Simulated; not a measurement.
# Fe2O4Ag2, PBEsol with spin-orbit coupling: a self-consistent calculation at fixed positions

Program: an electronic-structure code (development build), plane waves with its own PAW datasets. The cell is strained, with displaced atoms. It was generated, and needn't be a real material.

## Input

Lengths are in Å, energies in eV and positions fractional. Keys for the starting density, mixing and convergence are left out.

```yaml
crystal:
  lattice:
    - [1.517873, 2.662376, 0.003865]
    - [-1.508115, 2.656743, 0.006264]
    - [-0.009784, 0.023851, 12.363805]
  atoms:
    - { symbol: Fe, position: [0.997202, 0.993034, 0.999932] }
    - { symbol: Fe, position: [0.0165, 0.995091, 0.501242] }
    - { symbol: O, position: [0.352956, 0.318033, 0.083172] }
    - { symbol: O, position: [0.676987, 0.674475, 0.583927] }
    - { symbol: O, position: [0.323736, 0.331674, 0.418746] }
    - { symbol: O, position: [0.658642, 0.680498, 0.920609] }
    - { symbol: Ag, position: [0.360533, 0.322051, 0.250429] }
    - { symbol: Ag, position: [0.663095, 0.682813, 0.744292] }
kpoints:
  mp_grid: { grid: [7, 7, 2], shift: [0.0, 0.5, 0.5] }
magnetization:
  noncollinear: true
  spin_orbit: true
scf:
  occupations: { method: gaussian, width: 0.0381 }
hamiltonian:
  pseudopotentials: { kind: paw_fr }
  xc: pbesol
basis:
  ecutwfc: 420
```

## Result

- Free energy: -26185.6461 eV per cell, -3273.2058 eV per atom (its zero depends on the PAW datasets)
- Energy extrapolated to zero smearing: -26185.6380 eV per cell
- Valence electrons: 94
- k-points at the start of the run: 49
- Spin: spinor wavefunctions, with every site's spin moment under 0.01 μB

Electrons near each atom are the smooth valence density's integral over a sphere (radii in Å: Fe 1.40, O 0.95, Ag 1.40). The spheres may overlap, only waves up to 11 Å⁻¹ are summed, and the values aren't ionic charges.

| Atom | Electrons |
|---|---|
| Fe 1 | 16.07 |
| Fe 2 | 16.03 |
| O 3 | 5.59 |
| O 4 | 5.62 |
| O 5 | 5.59 |
| O 6 | 5.58 |
| Ag 7 | 18.11 |
| Ag 8 | 18.14 |

Long-wave Fourier components of the smooth valence density, as its integral over the cell times exp(-iG·r), in electrons:

| h k l | d, Å | Re | Im |
|---|---|---|---|
| 0 0 1 | 12.364 | -0.66 | 0.08 |
| 0 0 2 | 6.182 | 6.56 | -1.57 |
| 0 0 3 | 4.121 | 1.99 | 0.39 |
| 0 0 4 | 3.091 | 40.2 | 1.71 |
| 1 1 0 | 2.659 | 1.16 | 1.11 |
| 1 0 0 | 2.634 | -0.35 | 0.25 |
| 0 1 0 | 2.626 | 4.23 | 0.98 |
| 1 1 1 | 2.602 | 26.7 | -0.16 |
| 1 1 -1 | 2.598 | -25.2 | 3.47 |
| 1 0 1 | 2.577 | -25.2 | 2.71 |
| 1 0 -1 | 2.576 | 24.0 | -0.43 |
| 0 1 1 | 2.570 | -26.4 | 0.24 |
| 0 1 -1 | 2.567 | 27.4 | -0.67 |
| 0 0 5 | 2.473 | -1.91 | 0.34 |

This state isn't known to be the ground state.
